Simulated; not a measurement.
# O2Nb2Pd2, r2SCAN with spin-orbit coupling: a self-consistent calculation at fixed positions

Program: an electronic-structure code (development build), plane waves with its own PAW datasets. The cell is a known structure type with other elements put in, at an estimated volume. It was generated, and needn't be a real material.

## Input

Lengths are in Å, energies in eV and positions fractional. Keys for the starting density, mixing and convergence are left out.

```yaml
crystal:
  lattice:
    - [3.212114, 0.0, 0.0]
    - [0.0, 3.212114, 0.0]
    - [0.0, 0.0, 7.289303]
  atoms:
    - { symbol: O, position: [0.0, 0.0, 0.0] }
    - { symbol: O, position: [0.5, 0.5, 0.0] }
    - { symbol: Nb, position: [0.0, 0.5, 0.1311], spin: 1, spin_axis: [0.0, 0.0, 1.0] }
    - { symbol: Nb, position: [0.5, 0.0, 0.8689], spin: 1, spin_axis: [0.0, 0.0, 1.0] }
    - { symbol: Pd, position: [0.0, 0.5, 0.6699], spin: 1, spin_axis: [0.0, 0.0, 1.0] }
    - { symbol: Pd, position: [0.5, 0.0, 0.3301], spin: 1, spin_axis: [0.0, 0.0, 1.0] }
kpoints:
  mp_grid: { grid: [6, 6, 3], shift: [0.5, 0.5, 0.5] }
magnetization:
  noncollinear: true
  spin_orbit: true
scf:
  occupations: { method: fermi_dirac }
hamiltonian:
  pseudopotentials: { kind: paw_fr }
  xc: r2scan
basis:
  ecutwfc: 500
```

## Result

- Free energy: -24207.6809 eV per cell, -4034.6135 eV per atom (its zero depends on the PAW datasets)
- Energy extrapolated to zero smearing: -24207.6165 eV per cell
- Valence electrons: 74
- k-points at the start of the run: 12
- Spin: spinor wavefunctions
- Total spin moment of the cell: about (0.0, 0.0, 0.1) μB

Electrons near each atom are the smooth valence density's integral over a sphere (radii in Å: O 0.95, Nb 1.40, Pd 1.40). The spheres may overlap, only waves up to 11 Å⁻¹ are summed, and the values aren't ionic charges. The spin moments are the program's own, under a smooth weight round each atom that overlaps its neighbours', so an atom can show some of a neighbour's spin and they needn't add up to the total.

| Atom | Electrons | Spin moment (x, y, z), μB |
|---|---|---|
| O 1 | 6.31 | 0.00, 0.00, 0.02 |
| O 2 | 6.31 | 0.00, 0.00, 0.02 |
| Nb 3 | 12.87 | 0.00, 0.00, 0.04 |
| Nb 4 | 12.87 | 0.00, 0.00, 0.04 |
| Pd 5 | 17.41 | 0.00, 0.00, 0.01 |
| Pd 6 | 17.41 | 0.00, 0.00, 0.01 |

Long-wave Fourier components of the smooth valence density, as its integral over the cell times exp(-iG·r), in electrons:

| h k l | d, Å | Re | Im |
|---|---|---|---|
| 0 0 1 | 7.289 | 10.7 | 0.00 |
| 0 0 2 | 3.645 | -6.06 | 0.00 |
| 0 1 1 | 2.939 | 0.00 | -10.5 |
| 0 1 -1 | 2.939 | 0.00 | 10.5 |
| 1 0 1 | 2.939 | 0.00 | 10.5 |
| 1 0 -1 | 2.939 | 0.00 | -10.5 |
| 0 0 3 | 2.430 | 18.6 | 0.00 |
| 0 1 2 | 2.410 | 0.00 | 26.1 |
| 0 1 -2 | 2.410 | 0.00 | -26.1 |
| 1 0 2 | 2.410 | 0.00 | -26.1 |
| 1 0 -2 | 2.410 | 0.00 | 26.1 |
| 1 1 0 | 2.271 | -19.8 | 0.00 |
| 1 -1 0 | 2.271 | -19.8 | 0.00 |
| 1 1 1 | 2.168 | 8.88 | 0.00 |

This state isn't known to be the ground state.
